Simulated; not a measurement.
# Fe2O4, r2SCAN +U: a self-consistent calculation at fixed positions

Program: an electronic-structure code (development build), plane waves with its own PAW datasets. The cell is a known structure type with other elements put in, at an estimated volume. It was generated, and needn't be a real material.

## Input

Lengths are in Å, energies in eV and positions fractional. Keys for the starting density, mixing and convergence are left out.

```yaml
crystal:
  lattice:
    - [4.5088765, 0.0, 0.0]
    - [0.0, 4.5088765, 0.0]
    - [0.0, 0.0, 2.96391753]
  atoms:
    - { symbol: Fe, position: [0.0, 0.0, 0.0], spin: 4.0 }
    - { symbol: Fe, position: [0.5, 0.5, 0.5], spin: 4.0 }
    - { symbol: O, position: [0.304, 0.304, 0.0] }
    - { symbol: O, position: [0.696, 0.696, 0.0] }
    - { symbol: O, position: [0.804, 0.196, 0.5] }
    - { symbol: O, position: [0.196, 0.804, 0.5] }
kpoints:
  mp_grid: { grid: [4, 4, 6], shift: [0.5, 0.5, 0.5] }
magnetization:
  spin_polarized: true
scf:
  occupations: { method: fermi_dirac }
hamiltonian:
  pseudopotentials: { kind: paw }
  xc: r2scan
  hubbard:
    projectors: all-electron-ortho-atomic
    sites: [{ species: Fe, l: d, u_eff: 4.71 }]
basis:
  ecutwfc: 500
```

## Result

- Free energy: -11239.0024 eV per cell, -1873.1671 eV per atom (its zero depends on the PAW datasets)
- Energy extrapolated to zero smearing: -11238.9804 eV per cell
- Valence electrons: 56
- k-points at the start of the run: 9
- Spin: collinear
- Total spin moment of the cell: about 8.1 μB

Electrons near each atom are the smooth valence density's integral over a sphere (radii in Å: Fe 1.40, O 0.95). The spheres may overlap, only waves up to 11 Å⁻¹ are summed, and the values aren't ionic charges. The spin moments are the program's own, from other spheres that don't overlap.

| Atom | Electrons | Spin moment, μB |
|---|---|---|
| Fe 1 | 16.23 | 3.75 |
| Fe 2 | 16.23 | 3.75 |
| O 3 | 5.71 | -0.04 |
| O 4 | 5.71 | -0.04 |
| O 5 | 5.71 | -0.04 |
| O 6 | 5.71 | -0.04 |

Long-wave Fourier components of the smooth valence density, as its integral over the cell times exp(-iG·r), in electrons:

| h k l | d, Å | Re | Im |
|---|---|---|---|
| 1 1 0 | 3.188 | 24.7 | 0.00 |
| 1 -1 0 | 3.188 | 24.7 | 0.00 |
| 0 1 1 | 2.477 | 14.5 | 0.00 |
| 0 1 -1 | 2.477 | 14.5 | 0.00 |
| 1 0 1 | 2.477 | 14.5 | 0.00 |
| 1 0 -1 | 2.477 | 14.5 | 0.00 |
| 0 2 0 | 2.254 | 7.57 | 0.00 |
| 2 0 0 | 2.254 | 7.57 | 0.00 |
| 1 1 1 | 2.171 | -12.0 | 0.00 |
| 1 1 -1 | 2.171 | -12.0 | 0.00 |
| 1 -1 1 | 2.171 | 12.0 | 0.00 |
| 1 -1 -1 | 2.171 | 12.0 | 0.00 |
| 1 2 0 | 2.016 | 7.27 | 0.00 |
| 1 -2 0 | 2.016 | -7.27 | 0.00 |

This state isn't known to be the ground state.
